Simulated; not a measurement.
# C2Cl2O4Pb2, PBE: a self-consistent calculation at fixed positions

Program: an electronic-structure code (development build), plane waves with its own PAW datasets. The cell matches entry 1532688 of the Crystallography Open Database, at 1.016 times its volume per atom.

## Input

Lengths are in Å, energies in eV and positions fractional. Keys for the starting density, mixing and convergence are left out.

```yaml
crystal:
  lattice:
    - [2.986677, 2.951638, 0.0]
    - [2.986677, -2.951638, 0.0]
    - [0.863774, 0.0, -9.432884]
  atoms:
    - { symbol: C, position: [0.633, 0.367, 0.5] }
    - { symbol: C, position: [0.367, 0.633, 0.5] }
    - { symbol: Cl, position: [0.273, 0.273, 0.8811] }
    - { symbol: Cl, position: [0.727, 0.727, 0.1189] }
    - { symbol: O, position: [0.788, 0.328, 0.6109] }
    - { symbol: O, position: [0.672, 0.212, 0.3891] }
    - { symbol: O, position: [0.212, 0.672, 0.3891] }
    - { symbol: O, position: [0.328, 0.788, 0.6109] }
    - { symbol: Pb, position: [0.7732, 0.7732, 0.777] }
    - { symbol: Pb, position: [0.2268, 0.2268, 0.223] }
kpoints:
  mp_grid: { grid: [4, 4, 2], shift: [0.5, 0.5, 0.0] }
magnetization:
  spin_polarized: false
scf:
  occupations: { method: fermi_dirac }
  lower_state_search: "off"
hamiltonian:
  pseudopotentials: { kind: paw }
  xc: pbe
basis:
  ecutwfc: 420
```

## Result

- Free energy: -28745.4885 eV per cell, -2874.5488 eV per atom (its zero depends on the PAW datasets)
- Energy extrapolated to zero smearing: -28745.4885 eV per cell
- Valence electrons: 74
- k-points at the start of the run: 12
- Spin: not polarised

Electrons near each atom are the smooth valence density's integral over a sphere (radii in Å: C 1.06, Cl 1.28, O 0.95, Pb 1.40). The spheres may overlap, only waves up to 11 Å⁻¹ are summed, and the values aren't ionic charges.

| Atom | Electrons |
|---|---|
| C 1 | 5.46 |
| C 2 | 5.46 |
| Cl 3 | 6.19 |
| Cl 4 | 6.19 |
| O 5 | 5.92 |
| O 6 | 5.92 |
| O 7 | 5.92 |
| O 8 | 5.92 |
| Pb 9 | 11.73 |
| Pb 10 | 11.73 |

Long-wave Fourier components of the smooth valence density, as its integral over the cell times exp(-iG·r), in electrons:

| h k l | d, Å | Re | Im |
|---|---|---|---|
| 0 0 1 | 9.433 | -11.3 | 0.00 |
| 0 0 2 | 4.716 | -8.93 | 0.00 |
| 0 1 0 | 4.190 | -4.78 | 0.00 |
| 1 0 0 | 4.190 | -4.78 | 0.00 |
| 0 1 1 | 3.924 | -7.38 | 0.00 |
| 1 0 1 | 3.924 | -7.38 | 0.00 |
| 0 1 -1 | 3.741 | 16.6 | 0.00 |
| 1 0 -1 | 3.741 | 16.6 | 0.00 |
| 0 1 2 | 3.237 | -2.47 | 0.00 |
| 1 0 2 | 3.237 | -2.47 | 0.00 |
| 0 0 3 | 3.144 | -7.42 | 0.00 |
| 0 1 -2 | 3.037 | -8.21 | 0.00 |
| 1 0 -2 | 3.037 | -8.21 | 0.00 |
| 1 1 0 | 2.974 | -3.33 | 0.00 |

This state isn't known to be the ground state.
